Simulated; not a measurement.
# Mn2V2, a composed functional: a self-consistent calculation at fixed positions

Program: an electronic-structure code (development build), plane waves with its own PAW datasets. The cell is a slab in vacuum. It was generated, and needn't be a real material.

## Input

Lengths are in Å, energies in eV and positions fractional. Keys for the starting density, mixing and convergence are left out.

```yaml
crystal:
  lattice:
    - [2.828105, 0.0, 0.0]
    - [0.077147, 3.611105, 0.0]
    - [0.0, 0.0, 17.062688]
  atoms:
    - { symbol: Mn, position: [0.036857, 0.904183, 0.044376], spin: 4.5 }
    - { symbol: Mn, position: [0.071991, 0.046579, 0.194387], spin: 4.5 }
    - { symbol: V, position: [0.610379, 0.450414, 0.127761], spin: 2.0 }
    - { symbol: V, position: [0.597518, 0.489106, 0.290123], spin: 2.0 }
kpoints:
  mp_grid: { grid: [6, 5, 1], shift: [0.5, 0.5, 0.0] }
magnetization:
  spin_polarized: true
scf:
  occupations: { method: fermi_dirac }
hamiltonian:
  pseudopotentials: { kind: paw }
  xc: { exchange: r2scan, correlation: pbe }
basis:
  ecutwfc: 500
```

## Result

- Free energy: -13637.3238 eV per cell, -3409.3310 eV per atom (its zero depends on the PAW datasets)
- Energy extrapolated to zero smearing: -13637.2629 eV per cell
- Valence electrons: 56
- k-points at the start of the run: 15
- Spin: collinear
- Total spin moment of the cell: about 1.4 μB

Electrons near each atom are the smooth valence density's integral over a sphere (radii in Å: Mn 1.40, V 1.40). The spheres may overlap, only waves up to 11 Å⁻¹ are summed, and the values aren't ionic charges. The spin moments are the program's own, from other spheres that don't overlap.

| Atom | Electrons | Spin moment, μB |
|---|---|---|
| Mn 1 | 14.13 | 3.87 |
| Mn 2 | 14.68 | 3.01 |
| V 3 | 12.45 | -1.82 |
| V 4 | 11.86 | -2.70 |

Long-wave Fourier components of the smooth valence density, as its integral over the cell times exp(-iG·r), in electrons:

| h k l | d, Å | Re | Im |
|---|---|---|---|
| 0 0 1 | 17.063 | 25.0 | -39.6 |
| 0 0 2 | 8.531 | -9.96 | -23.0 |
| 0 0 3 | 5.688 | -3.43 | -2.56 |
| 0 0 4 | 4.266 | 2.81 | -6.83 |
| 0 1 0 | 3.611 | 2.08 | -0.49 |
| 0 1 1 | 3.533 | 4.63 | 5.61 |
| 0 1 -1 | 3.533 | 12.7 | 0.73 |
| 0 0 5 | 3.413 | -1.68 | -5.04 |
| 0 1 2 | 3.325 | 6.41 | 1.04 |
| 0 1 -2 | 3.325 | 8.78 | 15.7 |
| 0 1 3 | 3.049 | 1.91 | 5.82 |
| 0 1 -3 | 3.049 | -7.44 | 10.4 |
| 0 0 6 | 2.844 | 4.16 | -2.63 |
| 1 0 0 | 2.828 | 6.02 | 3.05 |

This state isn't known to be the ground state.
